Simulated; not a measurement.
# Sm2Ni4Si4, PBE: a self-consistent calculation at fixed positions

Program: an electronic-structure code (development build), plane waves with its own PAW datasets. The cell is a slab in vacuum. It was generated, and needn't be a real material.

## Input

Lengths are in Å, energies in eV and positions fractional. Keys for the starting density, mixing and convergence are left out.

```yaml
crystal:
  lattice:
    - [4.070921, 0.0, 0.0]
    - [-1.977446, -5.184734, 0.0]
    - [0.0, 0.0, 15.220992]
  atoms:
    - { symbol: Sm, position: [0.973343, 0.010147, 0.035551] }
    - { symbol: Sm, position: [0.157185, 0.340193, 0.263155] }
    - { symbol: Ni, position: [0.289853, 0.614634, 0.072226] }
    - { symbol: Ni, position: [0.44752, 0.904061, 0.335791] }
    - { symbol: Ni, position: [0.842738, 0.745796, 0.205592] }
    - { symbol: Ni, position: [0.999056, 0.031731, 0.457774] }
    - { symbol: Si, position: [0.729054, 0.41011, 0.13094] }
    - { symbol: Si, position: [0.864977, 0.710846, 0.362752] }
    - { symbol: Si, position: [0.449946, 0.973706, 0.19325] }
    - { symbol: Si, position: [0.58212, 0.222563, 0.429844] }
kpoints:
  mp_grid: { grid: [5, 4, 1], shift: [0.5, 0.0, 0.0] }
magnetization:
  spin_polarized: false
scf:
  occupations: { method: fermi_dirac }
  lower_state_search: "off"
hamiltonian:
  pseudopotentials: { kind: paw }
  xc: pbe
basis:
  ecutwfc: 420
```

## Result

- Free energy: -42384.2942 eV per cell, -4238.4294 eV per atom (its zero depends on the PAW datasets)
- Energy extrapolated to zero smearing: -42383.4318 eV per cell
- Valence electrons: 120
- k-points at the start of the run: 11
- Spin: not polarised

Electrons near each atom are the smooth valence density's integral over a sphere (radii in Å: Sm 1.40, Ni 1.38, Si 1.40). The spheres may overlap, only waves up to 11 Å⁻¹ are summed, and the values aren't ionic charges.

| Atom | Electrons |
|---|---|
| Sm 1 | 13.67 |
| Sm 2 | 13.77 |
| Ni 3 | 17.52 |
| Ni 4 | 18.07 |
| Ni 5 | 18.06 |
| Ni 6 | 17.64 |
| Si 7 | 3.74 |
| Si 8 | 3.54 |
| Si 9 | 3.66 |
| Si 10 | 3.40 |

Long-wave Fourier components of the smooth valence density, as its integral over the cell times exp(-iG·r), in electrons:

| h k l | d, Å | Re | Im |
|---|---|---|---|
| 0 0 1 | 15.221 | 6.38 | -74.7 |
| 0 0 2 | 7.611 | 0.29 | -2.49 |
| 0 1 0 | 5.185 | 22.4 | 20.5 |
| 0 0 3 | 5.074 | 6.25 | -17.4 |
| 0 1 1 | 4.908 | -4.47 | 5.83 |
| 0 1 -1 | 4.908 | -37.9 | 18.9 |
| 0 1 2 | 4.285 | 25.1 | 16.0 |
| 0 1 -2 | 4.285 | 5.21 | -29.2 |
| 0 0 4 | 3.805 | 14.9 | -8.97 |
| 1 0 0 | 3.804 | 19.1 | -10.4 |
| 1 -1 0 | 3.775 | 17.4 | 19.1 |
| 1 0 1 | 3.690 | -3.37 | -9.88 |
| 1 0 -1 | 3.690 | 5.77 | -0.68 |
| 1 -1 1 | 3.664 | 8.03 | 2.06 |

This state isn't known to be the ground state.
